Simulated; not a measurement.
# TiZnSr2O6, r2SCAN: a self-consistent calculation at fixed positions

Program: an electronic-structure code (development build), plane waves with its own PAW datasets. The cell is a known structure type with other elements put in, then strained and with its atoms displaced. It was generated, and needn't be a real material.

## Input

Lengths are in Å, energies in eV and positions fractional. Keys for the starting density, mixing and convergence are left out.

```yaml
crystal:
  lattice:
    - [0.006311, 3.917879, 3.916575]
    - [4.015543, -0.034116, 3.957002]
    - [3.96103, 3.903793, 0.020397]
  atoms:
    - { symbol: Ti, position: [0.971818, 0.032813, 0.979112] }
    - { symbol: Zn, position: [0.546935, 0.447938, 0.481205] }
    - { symbol: Sr, position: [0.257819, 0.211263, 0.243709] }
    - { symbol: Sr, position: [0.721633, 0.823132, 0.775451] }
    - { symbol: O, position: [0.794584, 0.247768, 0.253624] }
    - { symbol: O, position: [0.224595, 0.717893, 0.284618] }
    - { symbol: O, position: [0.237056, 0.776888, 0.803915] }
    - { symbol: O, position: [0.738774, 0.230856, 0.709165] }
    - { symbol: O, position: [0.271894, 0.222482, 0.767112] }
    - { symbol: O, position: [0.763959, 0.715833, 0.241546] }
kpoints:
  mp_grid: { grid: [4, 4, 4], shift: [0.5, 0.0, 0.5] }
magnetization:
  spin_polarized: false
scf:
  occupations: { method: fermi_dirac, width: 0.0584 }
  lower_state_search: "off"
hamiltonian:
  pseudopotentials: { kind: paw }
  xc: r2scan
basis:
  ecutwfc: 500
```

## Result

- Free energy: -16357.3098 eV per cell, -1635.7310 eV per atom (its zero depends on the PAW datasets)
- Energy extrapolated to zero smearing: -16357.2651 eV per cell
- Valence electrons: 80
- k-points at the start of the run: 32
- Spin: not polarised

Electrons near each atom are the smooth valence density's integral over a sphere (radii in Å: Ti 1.40, Zn 1.40, Sr 1.40, O 0.95). The spheres may overlap, only waves up to 11 Å⁻¹ are summed, and the values aren't ionic charges.

| Atom | Electrons |
|---|---|
| Ti 1 | 12.00 |
| Zn 2 | 13.37 |
| Sr 3 | 8.05 |
| Sr 4 | 8.24 |
| O 5 | 5.82 |
| O 6 | 5.54 |
| O 7 | 5.70 |
| O 8 | 5.90 |
| O 9 | 5.71 |
| O 10 | 5.66 |

Long-wave Fourier components of the smooth valence density, as its integral over the cell times exp(-iG·r), in electrons:

| h k l | d, Å | Re | Im |
|---|---|---|---|
| 0 1 0 | 4.606 | 4.63 | -5.74 |
| 1 1 1 | 4.553 | -7.39 | -0.96 |
| 1 0 0 | 4.544 | 0.20 | 4.32 |
| 0 0 1 | 4.523 | 0.60 | -0.38 |
| 0 1 1 | 3.985 | 16.6 | 11.4 |
| 1 0 1 | 3.928 | 15.3 | -4.80 |
| 1 1 0 | 3.926 | 15.8 | 0.71 |
| 1 2 1 | 2.818 | 11.9 | 6.90 |
| 1 -1 0 | 2.814 | 11.6 | -2.81 |
| 0 1 -1 | 2.784 | 14.4 | -3.16 |
| 1 1 2 | 2.780 | 15.4 | 4.47 |
| 1 0 -1 | 2.776 | 13.7 | -1.02 |
| 2 1 1 | 2.770 | 13.9 | -6.31 |
| 0 2 1 | 2.416 | -6.45 | -4.56 |

This state isn't known to be the ground state.
